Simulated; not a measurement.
# InK2I6, PBE: a self-consistent calculation at fixed positions

Program: an electronic-structure code (development build), plane waves with its own PAW datasets. The cell is a known structure type with other elements put in, then strained and with its atoms displaced. It was generated, and needn't be a real material.

## Input

Lengths are in Å, energies in eV and positions fractional. Keys for the starting density, mixing and convergence are left out.

```yaml
crystal:
  lattice:
    - [-0.014772, 5.670327, 5.525662]
    - [5.715238, -0.135698, 5.646588]
    - [5.647671, 5.723686, -0.068131]
  atoms:
    - { symbol: In, position: [0.011002, 0.9918, 0.021611] }
    - { symbol: K, position: [0.222854, 0.28518, 0.244872] }
    - { symbol: K, position: [0.756356, 0.73938, 0.755597] }
    - { symbol: I, position: [0.721019, 0.224038, 0.258943] }
    - { symbol: I, position: [0.24843, 0.752968, 0.247618] }
    - { symbol: I, position: [0.267028, 0.782591, 0.748196] }
    - { symbol: I, position: [0.770311, 0.218328, 0.752677] }
    - { symbol: I, position: [0.253277, 0.257606, 0.740972] }
    - { symbol: I, position: [0.729753, 0.781588, 0.258331] }
kpoints:
  mp_grid: { grid: [3, 3, 3], shift: [0.0, 0.0, 0.5] }
magnetization:
  spin_polarized: false
scf:
  occupations: { method: fermi_dirac }
  lower_state_search: "off"
hamiltonian:
  pseudopotentials: { kind: paw }
  xc: pbe
basis:
  ecutwfc: 420
```

## Result

- Free energy: -53757.4213 eV per cell, -5973.0468 eV per atom (its zero depends on the PAW datasets)
- Energy extrapolated to zero smearing: -53757.3142 eV per cell
- Valence electrons: 133
- k-points at the start of the run: 14
- Spin: not polarised

Electrons near each atom are the smooth valence density's integral over a sphere (radii in Å: In 1.40, K 1.40, I 1.40). The spheres may overlap, only waves up to 11 Å⁻¹ are summed, and the values aren't ionic charges.

| Atom | Electrons |
|---|---|
| In 1 | 11.55 |
| K 2 | 7.77 |
| K 3 | 7.78 |
| I 4 | 15.12 |
| I 5 | 15.15 |
| I 6 | 15.11 |
| I 7 | 15.08 |
| I 8 | 15.08 |
| I 9 | 15.11 |

Long-wave Fourier components of the smooth valence density, as its integral over the cell times exp(-iG·r), in electrons:

| h k l | d, Å | Re | Im |
|---|---|---|---|
| 0 1 0 | 6.695 | 20.2 | 0.65 |
| 0 0 1 | 6.590 | 9.48 | -1.46 |
| 1 0 0 | 6.508 | 8.30 | -1.06 |
| 1 1 1 | 6.487 | 20.8 | -1.86 |
| 1 0 1 | 5.762 | 25.1 | 0.64 |
| 0 1 1 | 5.688 | 25.0 | 0.58 |
| 1 1 0 | 5.618 | 23.7 | 3.35 |
| 0 1 -1 | 4.091 | -3.96 | 1.73 |
| 1 -1 0 | 4.077 | -4.01 | 7.16 |
| 1 1 2 | 4.020 | -3.17 | -4.52 |
| 1 2 1 | 4.015 | -0.57 | 6.19 |
| 1 0 -1 | 3.979 | -2.97 | -2.73 |
| 2 1 1 | 3.957 | -6.08 | 0.35 |
| 1 -1 1 | 3.512 | 10.7 | -0.55 |

This state isn't known to be the ground state.
